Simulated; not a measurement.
# Ir4Sn4, PBE +U: a self-consistent calculation at fixed positions

Program: an electronic-structure code (development build), plane waves with its own PAW datasets. The cell is disordered. It was generated, and needn't be a real material.

## Input

Lengths are in Å, energies in eV and positions fractional. Keys for the starting density, mixing and convergence are left out.

```yaml
crystal:
  lattice:
    - [5.159548, -0.828617, -0.3133]
    - [0.334492, 5.716074, 0.790033]
    - [0.06087, 0.448124, 5.393429]
  atoms:
    - { symbol: Ir, position: [0.916745, 0.614131, 0.932442] }
    - { symbol: Ir, position: [0.520785, 0.026691, 0.231079] }
    - { symbol: Ir, position: [0.325749, 0.449278, 0.245032] }
    - { symbol: Ir, position: [0.511504, 0.293129, 0.736001] }
    - { symbol: Sn, position: [0.001059, 0.132988, 0.031829] }
    - { symbol: Sn, position: [0.451699, 0.803265, 0.828738] }
    - { symbol: Sn, position: [0.929875, 0.180431, 0.518123] }
    - { symbol: Sn, position: [0.090145, 0.764276, 0.448247] }
kpoints:
  mp_grid: { grid: [4, 3, 4], shift: [0.5, 0.0, 0.5] }
magnetization:
  spin_polarized: false
scf:
  occupations: { method: fermi_dirac, width: 0.0276 }
hamiltonian:
  pseudopotentials: { kind: paw }
  xc: pbe
  hubbard: { projectors: atomic, sites: [{ species: Ir, l: d, u_eff: 1.73 }] }
basis:
  ecutwfc: 420
```

## Result

- Free energy: -71830.1329 eV per cell, -8978.7666 eV per atom (its zero depends on the PAW datasets)
- Energy extrapolated to zero smearing: -71830.1262 eV per cell
- Valence electrons: 124
- k-points at the start of the run: 24
- Spin: not polarised

Electrons near each atom are the smooth valence density's integral over a sphere (radii in Å: Ir 1.40, Sn 1.40). The spheres may overlap, only waves up to 11 Å⁻¹ are summed, and the values aren't ionic charges.

| Atom | Electrons |
|---|---|
| Ir 1 | 15.88 |
| Ir 2 | 15.97 |
| Ir 3 | 15.93 |
| Ir 4 | 15.83 |
| Sn 5 | 12.43 |
| Sn 6 | 12.36 |
| Sn 7 | 12.42 |
| Sn 8 | 12.42 |

Eigenvalues of the Hubbard occupation matrices (for one spin):

- Ir 1 5d: 0.84 0.86 0.89 0.89 0.94
- Ir 2 5d: 0.84 0.86 0.89 0.92 0.93
- Ir 3 5d: 0.84 0.86 0.89 0.90 0.91
- Ir 4 5d: 0.81 0.86 0.88 0.89 0.94

Long-wave Fourier components of the smooth valence density, as its integral over the cell times exp(-iG·r), in electrons:

| h k l | d, Å | Re | Im |
|---|---|---|---|
| 0 1 0 | 5.614 | 3.29 | -7.97 |
| 0 0 1 | 5.277 | 8.29 | -2.85 |
| 1 0 0 | 5.201 | -2.04 | -7.30 |
| 0 1 1 | 4.335 | -7.37 | -0.91 |
| 1 -1 0 | 4.013 | -9.02 | 0.70 |
| 1 0 -1 | 3.779 | 9.85 | 6.51 |
| 1 1 0 | 3.643 | 1.92 | 13.4 |
| 1 0 1 | 3.634 | -14.0 | 2.70 |
| 1 -1 -1 | 3.520 | -11.8 | 0.86 |
| 0 1 -1 | 3.491 | -0.99 | 9.84 |
| 1 1 1 | 3.167 | -5.17 | -4.19 |
| 1 -1 1 | 2.945 | 14.8 | -0.58 |
| 1 1 -1 | 2.854 | -25.9 | -13.5 |
| 0 2 0 | 2.807 | -9.69 | -9.38 |

This state isn't known to be the ground state.
